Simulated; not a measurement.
# Co2B2Ce, r2SCAN: a self-consistent calculation at fixed positions

Program: an electronic-structure code (development build), plane waves with its own PAW datasets. The cell is a known structure type with other elements put in, at an estimated volume. It was generated, and needn't be a real material.

## Input

Lengths are in Å, energies in eV and positions fractional. Keys for the starting density, mixing and convergence are left out.

```yaml
crystal:
  lattice:
    - [0.0, 3.68067737, 0.0]
    - [3.68067737, 0.0, 0.0]
    - [1.84033869, 1.84033869, -4.79347213]
  atoms:
    - { symbol: Co, position: [0.75, 0.25, 0.5] }
    - { symbol: Co, position: [0.25, 0.75, 0.5] }
    - { symbol: B, position: [0.375, 0.375, 0.25] }
    - { symbol: B, position: [0.625, 0.625, 0.75] }
    - { symbol: Ce, position: [0.0, 0.0, 0.0] }
kpoints:
  mp_grid: { grid: [5, 5, 4], shift: [0.0, 0.0, 0.0] }
magnetization:
  spin_polarized: false
scf:
  occupations: { method: fermi_dirac }
  lower_state_search: standard
hamiltonian:
  pseudopotentials: { kind: paw }
  xc: r2scan
basis:
  ecutwfc: 500
```

## Result

- Free energy: -17167.1384 eV per cell, -3433.4277 eV per atom (its zero depends on the PAW datasets)
- Energy extrapolated to zero smearing: -17167.0641 eV per cell
- Valence electrons: 52
- k-points at the start of the run: 33
- Spin: not polarised

Electrons near each atom are the smooth valence density's integral over a sphere (radii in Å: Co 1.39, B 1.15, Ce 1.40). The spheres may overlap, only waves up to 11 Å⁻¹ are summed, and the values aren't ionic charges.

| Atom | Electrons |
|---|---|
| Co 1 | 17.08 |
| Co 2 | 17.08 |
| B 3 | 2.70 |
| B 4 | 2.70 |
| Ce 5 | 9.38 |

Long-wave Fourier components of the smooth valence density, as its integral over the cell times exp(-iG·r), in electrons:

| h k l | d, Å | Re | Im |
|---|---|---|---|
| 0 0 1 | 4.793 | -22.0 | 0.00 |
| 0 1 1 | 3.436 | 3.25 | 0.00 |
| 1 0 1 | 3.436 | 3.25 | 0.00 |
| 0 1 0 | 3.436 | 3.25 | 0.00 |
| 1 0 0 | 3.436 | 3.25 | 0.00 |
| 1 1 1 | 2.603 | -17.8 | 0.00 |
| 1 -1 0 | 2.603 | -17.8 | 0.00 |
| 0 1 2 | 2.413 | 4.02 | 0.00 |
| 0 1 -1 | 2.413 | 4.02 | 0.00 |
| 1 0 2 | 2.413 | 4.02 | 0.00 |
| 1 0 -1 | 2.413 | 4.02 | 0.00 |
| 0 0 2 | 2.397 | 22.9 | 0.00 |
| 1 1 2 | 2.287 | 23.7 | 0.00 |
| 1 1 0 | 2.287 | 23.6 | 0.00 |

This state isn't known to be the ground state.
